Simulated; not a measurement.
# Cd2Ce2, PBE: a self-consistent calculation at fixed positions

Program: an electronic-structure code (development build), plane waves with its own PAW datasets. The cell is strained, with displaced atoms. It was generated, and needn't be a real material.

## Input

Lengths are in Å, energies in eV and positions fractional. Keys for the starting density, mixing and convergence are left out.

```yaml
crystal:
  lattice:
    - [7.74134, 0.018639, -0.063841]
    - [0.009319, 3.814513, 0.002885]
    - [-0.031921, 0.002885, 3.822634]
  atoms:
    - { symbol: Cd, position: [0.004984, 0.025385, 0.003532] }
    - { symbol: Cd, position: [0.494706, 0.9835, 0.021297] }
    - { symbol: Ce, position: [0.258433, 0.52161, 0.458741] }
    - { symbol: Ce, position: [0.767622, 0.489278, 0.486822] }
kpoints:
  mp_grid: { grid: [3, 5, 5], shift: [0.5, 0.0, 0.0] }
magnetization:
  spin_polarized: false
scf:
  occupations: { method: fermi_dirac }
  lower_state_search: "off"
hamiltonian:
  pseudopotentials: { kind: paw }
  xc: pbe
basis:
  ecutwfc: 420
```

## Result

- Free energy: -29660.6193 eV per cell, -7415.1548 eV per atom (its zero depends on the PAW datasets)
- Energy extrapolated to zero smearing: -29660.3399 eV per cell
- Valence electrons: 64
- k-points at the start of the run: 38
- Spin: not polarised

Electrons near each atom are the smooth valence density's integral over a sphere (radii in Å: Cd 1.40, Ce 1.40). The spheres may overlap, only waves up to 11 Å⁻¹ are summed, and the values aren't ionic charges.

| Atom | Electrons |
|---|---|
| Cd 1 | 18.84 |
| Cd 2 | 18.82 |
| Ce 3 | 9.33 |
| Ce 4 | 9.31 |

Long-wave Fourier components of the smooth valence density, as its integral over the cell times exp(-iG·r), in electrons:

| h k l | d, Å | Re | Im |
|---|---|---|---|
| 1 0 0 | 7.740 | 0.59 | -1.26 |
| 2 0 0 | 3.870 | 18.3 | 2.20 |
| 0 0 1 | 3.822 | 18.3 | -4.61 |
| 0 1 0 | 3.814 | 18.0 | -0.42 |
| 1 0 -1 | 3.450 | 0.85 | -2.74 |
| 1 1 0 | 3.428 | 0.68 | -4.88 |
| 1 -1 0 | 3.415 | -1.53 | 2.98 |
| 1 0 1 | 3.405 | -1.24 | 0.58 |
| 2 0 -1 | 2.742 | 32.2 | -0.52 |
| 2 1 0 | 2.723 | 32.0 | -2.13 |
| 2 -1 0 | 2.710 | 32.2 | -0.21 |
| 0 1 1 | 2.702 | 32.1 | -1.60 |
| 0 1 -1 | 2.698 | 31.5 | -0.26 |
| 2 0 1 | 2.697 | 32.1 | -1.83 |

This state isn't known to be the ground state.
